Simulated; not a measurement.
# Zr4As4, PBE: a self-consistent calculation at fixed positions

Program: an electronic-structure code (development build), plane waves with its own PAW datasets. The cell is strained, with displaced atoms. It was generated, and needn't be a real material.

## Input

Lengths are in Å, energies in eV and positions fractional. Keys for the starting density, mixing and convergence are left out.

```yaml
crystal:
  lattice:
    - [1.943879, 3.341644, 0.017128]
    - [-1.773648, 3.243361, -0.026773]
    - [0.148496, -0.018835, 12.618203]
  atoms:
    - { symbol: Zr, position: [0.342641, 0.322821, 0.136079] }
    - { symbol: Zr, position: [0.646122, 0.692533, 0.607347] }
    - { symbol: Zr, position: [0.328664, 0.285668, 0.369476] }
    - { symbol: Zr, position: [0.636388, 0.634386, 0.878457] }
    - { symbol: As, position: [0.993319, 0.986193, 0.003044] }
    - { symbol: As, position: [0.039436, 0.006611, 0.509224] }
    - { symbol: As, position: [0.700157, 0.676651, 0.25725] }
    - { symbol: As, position: [0.343354, 0.304869, 0.753373] }
kpoints:
  mp_grid: { grid: [5, 6, 2], shift: [0.0, 0.5, 0.5] }
magnetization:
  spin_polarized: false
scf:
  occupations: { method: fermi_dirac }
  lower_state_search: "off"
hamiltonian:
  pseudopotentials: { kind: paw }
  xc: pbe
basis:
  ecutwfc: 420
```

## Result

- Free energy: -36166.6836 eV per cell, -4520.8354 eV per atom (its zero depends on the PAW datasets)
- Energy extrapolated to zero smearing: -36166.6208 eV per cell
- Valence electrons: 108
- k-points at the start of the run: 30
- Spin: not polarised

Electrons near each atom are the smooth valence density's integral over a sphere (radii in Å: Zr 1.40, As 1.40). The spheres may overlap, only waves up to 11 Å⁻¹ are summed, and the values aren't ionic charges.

| Atom | Electrons |
|---|---|
| Zr 1 | 10.20 |
| Zr 2 | 10.31 |
| Zr 3 | 10.33 |
| Zr 4 | 10.17 |
| As 5 | 14.45 |
| As 6 | 14.68 |
| As 7 | 14.70 |
| As 8 | 14.38 |

Long-wave Fourier components of the smooth valence density, as its integral over the cell times exp(-iG·r), in electrons:

| h k l | d, Å | Re | Im |
|---|---|---|---|
| 0 0 1 | 12.616 | -1.31 | -1.37 |
| 0 0 2 | 6.308 | 0.47 | 0.04 |
| 0 0 3 | 4.205 | -1.24 | 5.18 |
| 1 0 0 | 3.308 | -3.22 | -2.03 |
| 1 1 0 | 3.289 | -5.81 | -2.67 |
| 1 0 1 | 3.215 | 4.44 | -0.40 |
| 1 1 -1 | 3.186 | 4.45 | 0.32 |
| 1 0 -1 | 3.185 | -4.22 | 4.87 |
| 1 1 1 | 3.180 | 3.13 | 10.3 |
| 0 1 0 | 3.163 | 2.16 | -1.21 |
| 0 0 4 | 3.154 | 17.3 | -7.35 |
| 0 1 -1 | 3.084 | -5.68 | -0.42 |
| 0 1 1 | 3.053 | 1.75 | 0.38 |
| 1 0 2 | 2.953 | 27.6 | -2.89 |

This state isn't known to be the ground state.
